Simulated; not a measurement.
# Cs3Ga9, r2SCAN: a self-consistent calculation at fixed positions

Program: an electronic-structure code (development build), plane waves with its own PAW datasets. The cell matches entry 1525535 of the Crystallography Open Database, at 1.043 times its volume per atom.

## Input

Lengths are in Å, energies in eV and positions fractional. Keys for the starting density, mixing and convergence are left out.

```yaml
crystal:
  lattice:
    - [0.0, 6.48296, 0.0]
    - [6.48296, 0.0, 0.0]
    - [3.24148, 3.24148, -8.025871]
  atoms:
    - { symbol: Cs, position: [0.0, 0.0, 0.0] }
    - { symbol: Ga, position: [0.606, 0.299, 0.788] }
    - { symbol: Ga, position: [0.701, 0.394, 0.212] }
    - { symbol: Ga, position: [0.606, 0.913, 0.788] }
    - { symbol: Ga, position: [0.087, 0.394, 0.212] }
    - { symbol: Ga, position: [0.5, 0.5, 0.0] }
    - { symbol: Ga, position: [0.776, 0.562, 0.448] }
    - { symbol: Ga, position: [0.438, 0.224, 0.552] }
    - { symbol: Ga, position: [0.776, 0.99, 0.448] }
    - { symbol: Ga, position: [0.01, 0.224, 0.552] }
    - { symbol: Cs, position: [0.367, 0.867, 0.266] }
    - { symbol: Cs, position: [0.133, 0.633, 0.734] }
kpoints:
  mp_grid: { grid: [3, 3, 3], shift: [0.0, 0.0, 0.0] }
magnetization:
  spin_polarized: false
scf:
  occupations: { method: methfessel_paxton, width: 0.0346 }
  lower_state_search: "off"
hamiltonian:
  pseudopotentials: { kind: paw }
  xc: r2scan
basis:
  ecutwfc: 500
```

## Result

- Free energy: -51172.4466 eV per cell, -4264.3706 eV per atom (its zero depends on the PAW datasets)
- Energy extrapolated to zero smearing: -51172.4466 eV per cell
- Valence electrons: 144
- k-points at the start of the run: 6
- Spin: not polarised

Electrons near each atom are the smooth valence density's integral over a sphere (radii in Å: Cs 1.40, Ga 1.40). The spheres may overlap, only waves up to 11 Å⁻¹ are summed, and the values aren't ionic charges.

| Atom | Electrons |
|---|---|
| Cs 1 | 6.69 |
| Ga 2 | 11.94 |
| Ga 3 | 11.94 |
| Ga 4 | 11.94 |
| Ga 5 | 11.94 |
| Ga 6 | 11.98 |
| Ga 7 | 11.84 |
| Ga 8 | 11.84 |
| Ga 9 | 11.84 |
| Ga 10 | 11.84 |
| Cs 11 | 6.71 |
| Cs 12 | 6.71 |

Long-wave Fourier components of the smooth valence density, as its integral over the cell times exp(-iG·r), in electrons:

| h k l | d, Å | Re | Im |
|---|---|---|---|
| 0 0 1 | 8.026 | -16.5 | 0.00 |
| 0 1 0 | 6.011 | -12.5 | -27.7 |
| 0 1 1 | 6.011 | -12.5 | 27.7 |
| 1 0 0 | 6.011 | -12.5 | 27.7 |
| 1 0 1 | 6.011 | -12.5 | -27.7 |
| 1 1 1 | 4.584 | 0.12 | 0.00 |
| 1 -1 0 | 4.584 | 0.12 | 0.00 |
| 0 1 2 | 4.127 | -12.3 | 5.91 |
| 0 1 -1 | 4.127 | -12.3 | -5.91 |
| 1 0 2 | 4.127 | -12.3 | -5.91 |
| 1 0 -1 | 4.127 | -12.3 | 5.91 |
| 0 0 2 | 4.013 | 1.99 | 0.00 |
| 1 1 0 | 3.981 | 3.52 | 0.00 |
| 1 1 2 | 3.981 | 3.52 | 0.00 |

This state isn't known to be the ground state.
